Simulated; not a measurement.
# Cl4Bi2Cu2S2, a composed functional: a self-consistent calculation at fixed positions

Program: an electronic-structure code (development build), plane waves with its own PAW datasets. The cell is a known structure type with other elements put in, at an estimated volume. It was generated, and needn't be a real material.

## Input

Lengths are in Å, energies in eV and positions fractional. Keys for the starting density, mixing and convergence are left out.

```yaml
crystal:
  lattice:
    - [3.959788, 0.0, 0.0]
    - [1.979894, -6.836642, 0.0]
    - [0.0, 0.0, -8.799085]
  atoms:
    - { symbol: Cl, position: [0.34378, 0.31244, 0.43785] }
    - { symbol: Cl, position: [0.65622, 0.68756, 0.93785] }
    - { symbol: Cl, position: [0.65622, 0.68756, 0.56215] }
    - { symbol: Cl, position: [0.34378, 0.31244, 0.06215] }
    - { symbol: Bi, position: [0.29152, 0.41696, 0.75] }
    - { symbol: Bi, position: [0.70848, 0.58304, 0.25] }
    - { symbol: Cu, position: [0.0, 0.0, 0.5] }
    - { symbol: Cu, position: [0.0, 0.0, 0.0] }
    - { symbol: S, position: [0.91903, 0.16194, 0.75] }
    - { symbol: S, position: [0.08097, 0.83806, 0.25] }
kpoints:
  mp_grid: { grid: [3, 2, 1], shift: [0, 0, 0] }
magnetization:
  spin_polarized: false
scf:
  occupations: { method: methfessel_paxton, width: 0.0898 }
hamiltonian:
  pseudopotentials: { kind: paw }
  xc:
    exchange: pbe
    correlation: pbe
    exx: { coeff: 0.358, omega: 0.147 }
basis:
  ecutwfc: 420
```

## Result

The hybrid ran on the mesh above. Its free energy and density were then corrected to a 5×3×2 mesh, by adding the change that a PBE run showed between the two meshes.

- Free energy: -44185.2810 eV per cell, -4418.5281 eV per atom (its zero depends on the PAW datasets)
- Valence electrons: 108
- k-points at the start of the run: 4
- Spin: not polarised

Electrons near each atom are the smooth valence density's integral over a sphere (radii in Å: Cl 1.28, Bi 1.40, Cu 1.40, S 1.32). The spheres may overlap, only waves up to 11 Å⁻¹ are summed, and the values aren't ionic charges.

| Atom | Electrons |
|---|---|
| Cl 1 | 6.21 |
| Cl 2 | 6.21 |
| Cl 3 | 6.21 |
| Cl 4 | 6.21 |
| Bi 5 | 12.50 |
| Bi 6 | 12.50 |
| Cu 7 | 18.11 |
| Cu 8 | 18.11 |
| S 9 | 5.36 |
| S 10 | 5.36 |

Long-wave Fourier components of the smooth valence density, as its integral over the cell times exp(-iG·r), in electrons:

| h k l | d, Å | Re | Im |
|---|---|---|---|
| 0 1 0 | 6.837 | 9.61 | 0.00 |
| 0 1 1 | 5.399 | 11.6 | 0.00 |
| 0 1 -1 | 5.399 | -11.6 | 0.00 |
| 0 0 2 | 4.399 | 18.5 | 0.00 |
| 1 0 0 | 3.804 | 23.1 | 0.00 |
| 1 1 0 | 3.804 | 23.1 | 0.00 |
| 0 1 2 | 3.700 | 39.3 | 0.00 |
| 0 1 -2 | 3.700 | 39.3 | 0.00 |
| 1 0 1 | 3.491 | 8.71 | 0.00 |
| 1 0 -1 | 3.491 | -8.71 | 0.00 |
| 1 1 1 | 3.491 | -8.71 | 0.00 |
| 1 1 -1 | 3.491 | 8.71 | 0.00 |
| 0 2 0 | 3.418 | 25.0 | 0.00 |
| 0 2 1 | 3.186 | -5.05 | 0.00 |

This state isn't known to be the ground state.
